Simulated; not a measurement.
# BrW, a composed functional: a self-consistent calculation at fixed positions

Program: an electronic-structure code (development build), plane waves with its own PAW datasets. The cell is a known structure type with other elements put in, at an estimated volume. It was generated, and needn't be a real material.

## Input

Lengths are in Å, energies in eV and positions fractional. Keys for the starting density, mixing and convergence are left out.

```yaml
crystal:
  lattice:
    - [0.0, 2.8787405, 2.8787405]
    - [2.8787405, 0.0, 2.8787405]
    - [2.8787405, 2.8787405, 0.0]
  atoms:
    - { symbol: Br, position: [0.5, 0.5, 0.5], spin: 0.0 }
    - { symbol: W, position: [0.0, 0.0, 0.0], spin: 1.0 }
kpoints:
  mp_grid: { grid: [3, 3, 3], shift: [0, 0, 0] }
magnetization:
  spin_polarized: true
scf:
  occupations: { method: fermi_dirac }
  lower_state_search: full
hamiltonian:
  pseudopotentials: { kind: paw }
  xc: { exchange: pbesol, correlation: pbesol, exx: { coeff: 0.177 } }
basis:
  ecutwfc: 420
```

## Result

The hybrid ran on the mesh above. Its free energy and density were then corrected to a 5×5×5 mesh, by adding the change that a PBEsol run showed between the two meshes.

- Free energy: -13022.8438 eV per cell, -6511.4219 eV per atom (its zero depends on the PAW datasets)
- Valence electrons: 21
- Spin: collinear
- Total spin moment of the cell: about 3.8 μB

Electrons near each atom are the smooth valence density's integral over a sphere (radii in Å: Br 1.40, W 1.40). The spheres may overlap, only waves up to 11 Å⁻¹ are summed, and the values aren't ionic charges. The spin moments are the program's own, from other spheres that don't overlap.

| Atom | Electrons | Spin moment, μB |
|---|---|---|
| Br 1 | 6.13 | 0.00 |
| W 2 | 12.05 | 2.32 |

Long-wave Fourier components of the smooth valence density, as its integral over the cell times exp(-iG·r), in electrons:

| h k l | d, Å | Re | Im |
|---|---|---|---|
| 0 0 1 | 3.324 | 4.84 | 0.00 |
| 0 1 0 | 3.324 | 4.87 | 0.00 |
| 1 0 0 | 3.324 | 4.87 | 0.00 |
| 1 1 1 | 3.324 | 4.87 | 0.00 |
| 0 1 1 | 2.879 | 9.51 | 0.00 |
| 1 0 1 | 2.879 | 9.51 | 0.00 |
| 1 1 0 | 2.879 | 9.51 | 0.00 |
| 0 1 -1 | 2.036 | 4.98 | 0.00 |
| 1 0 -1 | 2.036 | 4.98 | 0.00 |
| 1 1 2 | 2.036 | 4.98 | 0.00 |
| 1 -1 0 | 2.036 | 5.00 | 0.00 |
| 1 2 1 | 2.036 | 5.00 | 0.00 |
| 2 1 1 | 2.036 | 5.01 | 0.00 |
| 0 1 2 | 1.736 | 2.67 | 0.00 |

This state isn't known to be the ground state.
